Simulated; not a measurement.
# O, PBE: a self-consistent calculation at fixed positions

Program: an electronic-structure code (development build), plane waves with its own PAW datasets. The system is an isolated atom, molecule or cluster in a periodic box.

## Input

Lengths are in Å, energies in eV and positions fractional. Keys for the starting density, mixing and convergence are left out.

```yaml
crystal:
  lattice:
    - [9.589874, 0.0, 0.0]
    - [0.0, 9.589874, 0.0]
    - [0.0, 0.0, 9.589874]
  atoms:
    - { symbol: O, position: [0.5, 0.5, 0.5], spin: 2.0 }
kpoints:
  mp_grid: { grid: [1, 1, 1], shift: [0.0, 0.0, 0.0] }
magnetization:
  spin_polarized: true
scf:
  occupations: { method: fermi_dirac }
hamiltonian:
  pseudopotentials: { kind: paw }
  xc: pbe
basis:
  ecutwfc: 420
```

## Result

- Free energy: -561.8438 eV per cell, -561.8438 eV per atom (its zero depends on the PAW datasets)
- Energy extrapolated to zero smearing: -561.8396 eV per cell
- Valence electrons: 6
- k-points at the start of the run: 1 (the crystal's symmetry wasn't imposed)
- Spin: collinear
- Total spin moment of the cell: about 2.0 μB

Electrons near each atom are the smooth valence density's integral over a sphere (radii in Å: O 0.95). The spheres may overlap, only waves up to 11 Å⁻¹ are summed, and the values aren't ionic charges. The spin moments are the program's own, from other spheres that don't overlap.

| Atom | Electrons | Spin moment, μB |
|---|---|---|
| O 1 | 5.02 | 2.00 |

Long-wave Fourier components of the smooth valence density, as its integral over the cell times exp(-iG·r), in electrons:

| h k l | d, Å | Re | Im |
|---|---|---|---|
| 0 0 1 | 9.590 | -5.78 | 0.00 |
| 0 1 0 | 9.590 | -5.78 | 0.00 |
| 1 0 0 | 9.590 | -5.75 | 0.00 |
| 0 1 1 | 6.781 | 5.56 | 0.00 |
| 0 1 -1 | 6.781 | 5.60 | 0.00 |
| 1 0 1 | 6.781 | 5.52 | 0.00 |
| 1 0 -1 | 6.781 | 5.59 | 0.00 |
| 1 1 0 | 6.781 | 5.52 | 0.00 |
| 1 -1 0 | 6.781 | 5.59 | 0.00 |
| 1 1 1 | 5.537 | -5.28 | 0.00 |
| 1 1 -1 | 5.537 | -5.37 | 0.00 |
| 1 -1 1 | 5.537 | -5.37 | 0.00 |
| 1 -1 -1 | 5.537 | -5.41 | 0.00 |
| 0 0 2 | 4.795 | 5.20 | 0.00 |

This state isn't known to be the ground state.
